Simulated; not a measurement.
# Y3Ag3Mg3Cl, PBE: a self-consistent calculation at fixed positions

Program: an electronic-structure code (development build), plane waves with its own PAW datasets. The cell is a crystal's, with a point defect. It was generated, and needn't be a real material.

## Input

Lengths are in Å, energies in eV and positions fractional. Keys for the starting density, mixing and convergence are left out.

```yaml
crystal:
  lattice:
    - [3.868078, 6.713891, 0.043524]
    - [-4.066888, 6.828674, 0.042636]
    - [0.000479, 0.026869, 4.314795]
  atoms:
    - { symbol: "Y", position: [0.618706, 0.381922, 0.508464] }
    - { symbol: "Y", position: [0.419291, 0.015131, 0.53447] }
    - { symbol: "Y", position: [0.984051, 0.615771, 0.475028] }
    - { symbol: Ag, position: [0.33337, 0.332502, 0.000982] }
    - { symbol: Ag, position: [0.691108, 0.664185, 0.055082] }
    - { symbol: Ag, position: [0.993911, 0.027899, 0.536073] }
    - { symbol: Mg, position: [0.247388, 0.748371, 0.001182] }
    - { symbol: Mg, position: [0.741439, 0.011712, 0.055243] }
    - { symbol: Mg, position: [0.97244, 0.273832, 0.972456] }
    - { symbol: Cl, position: [0.213683, 0.738715, 0.482939] }
kpoints:
  mp_grid: { grid: [3, 3, 4], shift: [0.5, 0.0, 0.5] }
magnetization:
  spin_polarized: false
scf:
  occupations: { method: fermi_dirac }
  lower_state_search: "off"
hamiltonian:
  pseudopotentials: { kind: paw }
  xc: pbe
basis:
  ecutwfc: 420
```

## Result

- Free energy: -41169.2766 eV per cell, -4116.9277 eV per atom (its zero depends on the PAW datasets)
- Energy extrapolated to zero smearing: -41169.1451 eV per cell
- Valence electrons: 127
- k-points at the start of the run: 18
- Spin: not polarised

Electrons near each atom are the smooth valence density's integral over a sphere (radii in Å: Y 1.40, Ag 1.40, Mg 1.40, Cl 1.28). The spheres may overlap, only waves up to 11 Å⁻¹ are summed, and the values aren't ionic charges.

| Atom | Electrons |
|---|---|
| Y 1 | 8.79 |
| Y 2 | 8.72 |
| Y 3 | 8.91 |
| Ag 4 | 18.08 |
| Ag 5 | 18.10 |
| Ag 6 | 18.47 |
| Mg 7 | 9.41 |
| Mg 8 | 8.96 |
| Mg 9 | 8.96 |
| Cl 10 | 6.79 |

Long-wave Fourier components of the smooth valence density, as its integral over the cell times exp(-iG·r), in electrons:

| h k l | d, Å | Re | Im |
|---|---|---|---|
| 0 1 0 | 6.933 | 2.24 | 1.21 |
| 1 1 0 | 6.769 | 6.28 | 2.66 |
| 1 0 0 | 6.759 | 6.76 | 0.32 |
| 0 0 1 | 4.314 | 12.6 | -3.05 |
| 1 2 0 | 3.972 | 24.7 | 1.44 |
| 1 -1 0 | 3.966 | 18.4 | -0.39 |
| 2 1 0 | 3.874 | 33.1 | -12.1 |
| 0 1 1 | 3.673 | -10.8 | 2.50 |
| 1 1 1 | 3.659 | -19.0 | 6.63 |
| 0 1 -1 | 3.653 | -25.5 | -7.05 |
| 1 0 1 | 3.648 | -9.12 | 6.56 |
| 1 0 -1 | 3.626 | -22.6 | -1.34 |
| 1 1 -1 | 3.618 | -22.7 | -4.56 |
| 0 2 0 | 3.466 | -4.85 | -5.98 |

This state isn't known to be the ground state.
